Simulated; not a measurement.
# Ga3Na, r2SCAN with spin-orbit coupling: a self-consistent calculation at fixed positions

Program: an electronic-structure code (development build), plane waves with its own PAW datasets. The cell is a crystal's, with a point defect. It was generated, and needn't be a real material.

## Input

Lengths are in Å, energies in eV and positions fractional. Keys for the starting density, mixing and convergence are left out.

```yaml
crystal:
  lattice:
    - [0.071766, 4.015541, -0.060083]
    - [4.000694, 0.071766, -0.152085]
    - [2.238866, 2.123707, -5.873219]
  atoms:
    - { symbol: Ga, position: [0.790653, 0.249167, 0.453847] }
    - { symbol: Ga, position: [0.279227, 0.71025, 0.507422] }
    - { symbol: Na, position: [0.990871, 0.046652, 0.019825] }
    - { symbol: Ga, position: [0.300436, 0.350681, 0.295165] }
kpoints:
  mp_grid: { grid: [5, 5, 3], shift: [0.0, 0.0, 0.5] }
magnetization:
  noncollinear: true
  spin_orbit: true
scf:
  occupations: { method: fermi_dirac }
hamiltonian:
  pseudopotentials: { kind: paw_fr }
  xc: r2scan
basis:
  ecutwfc: 500
```

## Result

- Free energy: -12849.5064 eV per cell, -3212.3766 eV per atom (its zero depends on the PAW datasets)
- Energy extrapolated to zero smearing: -12849.4804 eV per cell
- Valence electrons: 48
- k-points at the start of the run: 38
- Spin: spinor wavefunctions, with every site's spin moment under 0.01 μB

Electrons near each atom are the smooth valence density's integral over a sphere (radii in Å: Ga 1.40, Na 1.40). The spheres may overlap, only waves up to 11 Å⁻¹ are summed, and the values aren't ionic charges.

| Atom | Electrons |
|---|---|
| Ga 1 | 12.47 |
| Ga 2 | 12.05 |
| Na 3 | 8.23 |
| Ga 4 | 12.78 |

Long-wave Fourier components of the smooth valence density, as its integral over the cell times exp(-iG·r), in electrons:

| h k l | d, Å | Re | Im |
|---|---|---|---|
| 0 0 1 | 5.754 | -17.9 | -14.9 |
| 0 1 1 | 3.858 | -0.61 | 4.93 |
| 1 0 1 | 3.821 | 1.42 | 4.99 |
| 1 0 0 | 3.757 | 4.73 | -9.45 |
| 0 1 0 | 3.689 | -1.64 | -10.5 |
| 1 1 1 | 2.880 | -3.24 | 0.18 |
| 0 0 2 | 2.877 | 14.9 | 7.19 |
| 0 1 2 | 2.871 | 17.4 | 1.17 |
| 1 0 2 | 2.811 | 7.97 | 4.19 |
| 1 -1 0 | 2.782 | -1.94 | 10.9 |
| 1 0 -1 | 2.736 | 11.6 | 2.17 |
| 0 1 -1 | 2.671 | 19.1 | -3.85 |
| 1 1 2 | 2.652 | 22.4 | -8.84 |
| 1 -1 -1 | 2.537 | 15.4 | 2.08 |

This state isn't known to be the ground state.
